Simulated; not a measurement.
# MgSbF6, r2SCAN: a self-consistent calculation at fixed positions

Program: an electronic-structure code (development build), plane waves with its own PAW datasets. The cell is a known structure type with other elements put in, then strained and with its atoms displaced. It was generated, and needn't be a real material.

## Input

Lengths are in Å, energies in eV and positions fractional. Keys for the starting density, mixing and convergence are left out.

```yaml
crystal:
  lattice:
    - [2.58206, 4.49673, 0.053647]
    - [-2.595571, 4.504531, 0.061559]
    - [-2.59808, 1.563062, 4.582584]
  atoms:
    - { symbol: Mg, position: [0.973891, 0.001185, 0.006682] }
    - { symbol: Sb, position: [0.555573, 0.941862, 0.506436] }
    - { symbol: F, position: [0.2652, 0.848018, 0.805076] }
    - { symbol: F, position: [0.894928, 0.481679, 0.776599] }
    - { symbol: F, position: [0.637499, 0.16864, 0.746593] }
    - { symbol: F, position: [0.773148, 0.169945, 0.204565] }
    - { symbol: F, position: [0.102233, 0.546013, 0.241348] }
    - { symbol: F, position: [0.400969, 0.842345, 0.278091] }
kpoints:
  mp_grid: { grid: [4, 5, 4], shift: [0.0, 0.5, 0.5] }
magnetization:
  spin_polarized: false
scf:
  occupations: { method: fermi_dirac }
  lower_state_search: "off"
hamiltonian:
  pseudopotentials: { kind: paw }
  xc: r2scan
basis:
  ecutwfc: 500
```

## Result

- Free energy: -13287.5130 eV per cell, -1660.9391 eV per atom (its zero depends on the PAW datasets)
- Energy extrapolated to zero smearing: -13287.4566 eV per cell
- Valence electrons: 67
- k-points at the start of the run: 40
- Spin: not polarised

Electrons near each atom are the smooth valence density's integral over a sphere (radii in Å: Mg 1.40, Sb 1.40, F 0.96). The spheres may overlap, only waves up to 11 Å⁻¹ are summed, and the values aren't ionic charges.

| Atom | Electrons |
|---|---|
| Mg 1 | 11.22 |
| Sb 2 | 13.24 |
| F 3 | 6.71 |
| F 4 | 6.83 |
| F 5 | 6.75 |
| F 6 | 6.77 |
| F 7 | 6.74 |
| F 8 | 6.77 |

Long-wave Fourier components of the smooth valence density, as its integral over the cell times exp(-iG·r), in electrons:

| h k l | d, Å | Re | Im |
|---|---|---|---|
| 0 0 1 | 4.558 | 1.19 | -0.01 |
| 0 1 1 | 4.289 | 0.89 | -4.18 |
| 1 0 0 | 4.272 | -1.09 | 6.10 |
| 1 1 0 | 4.242 | 2.07 | -0.39 |
| 1 1 1 | 3.804 | 23.1 | 0.54 |
| 1 0 -1 | 3.731 | 22.9 | -0.14 |
| 0 1 0 | 3.729 | 17.9 | 3.88 |
| 0 1 2 | 2.741 | 8.20 | 2.09 |
| 1 0 1 | 2.732 | 12.6 | -2.27 |
| 1 1 -1 | 2.689 | 13.7 | 1.54 |
| 1 2 1 | 2.599 | 0.22 | 6.68 |
| 2 1 0 | 2.592 | 0.51 | 3.34 |
| 1 -1 -1 | 2.589 | -2.42 | -3.92 |
| 1 1 2 | 2.364 | 3.12 | 0.37 |

This state isn't known to be the ground state.
